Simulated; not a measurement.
# Zr2As2Si2, PBE: a self-consistent calculation at fixed positions

Program: an electronic-structure code (development build), plane waves with its own PAW datasets. The cell is a known structure type with other elements put in, at an estimated volume. It was generated, and needn't be a real material.

## Input

Lengths are in Å, energies in eV and positions fractional. Keys for the starting density, mixing and convergence are left out.

```yaml
crystal:
  lattice:
    - [3.936244, 0.0, 0.0]
    - [0.0, 3.936244, 0.0]
    - [0.0, 0.0, 8.867731]
  atoms:
    - { symbol: Zr, position: [0.0, 0.5, 0.27] }
    - { symbol: Zr, position: [0.5, 0.0, 0.73] }
    - { symbol: As, position: [0.0, 0.5, 0.625] }
    - { symbol: As, position: [0.5, 0.0, 0.375] }
    - { symbol: Si, position: [0.0, 0.0, 0.0] }
    - { symbol: Si, position: [0.5, 0.5, 0.0] }
kpoints:
  mp_grid: { grid: [5, 5, 2], shift: [0.0, 0.0, 0.0] }
magnetization:
  spin_polarized: false
scf:
  occupations: { method: fermi_dirac }
  lower_state_search: "off"
hamiltonian:
  pseudopotentials: { kind: paw }
  xc: pbe
basis:
  ecutwfc: 420
```

## Result

- Free energy: -19354.4303 eV per cell, -3225.7384 eV per atom (its zero depends on the PAW datasets)
- Energy extrapolated to zero smearing: -19354.3779 eV per cell
- Valence electrons: 62
- k-points at the start of the run: 12
- Spin: not polarised

Electrons near each atom are the smooth valence density's integral over a sphere (radii in Å: Zr 1.40, As 1.40, Si 1.40). The spheres may overlap, only waves up to 11 Å⁻¹ are summed, and the values aren't ionic charges.

| Atom | Electrons |
|---|---|
| Zr 1 | 9.77 |
| Zr 2 | 9.77 |
| As 3 | 13.94 |
| As 4 | 13.94 |
| Si 5 | 3.04 |
| Si 6 | 3.04 |

Long-wave Fourier components of the smooth valence density, as its integral over the cell times exp(-iG·r), in electrons:

| h k l | d, Å | Re | Im |
|---|---|---|---|
| 0 0 1 | 8.868 | -15.9 | 0.00 |
| 0 0 2 | 4.434 | -11.7 | 0.00 |
| 0 1 1 | 3.598 | 0.00 | -1.90 |
| 0 1 -1 | 3.598 | 0.00 | 1.90 |
| 1 0 1 | 3.598 | 0.00 | 1.90 |
| 1 0 -1 | 3.598 | 0.00 | -1.90 |
| 0 0 3 | 2.956 | 20.1 | 0.00 |
| 0 1 2 | 2.944 | 0.00 | 17.0 |
| 0 1 -2 | 2.944 | 0.00 | -17.0 |
| 1 0 2 | 2.944 | 0.00 | -17.0 |
| 1 0 -2 | 2.944 | 0.00 | 17.0 |
| 1 1 0 | 2.783 | -28.0 | 0.00 |
| 1 -1 0 | 2.783 | -28.0 | 0.00 |
| 1 1 1 | 2.656 | 15.5 | 0.00 |

This state isn't known to be the ground state.
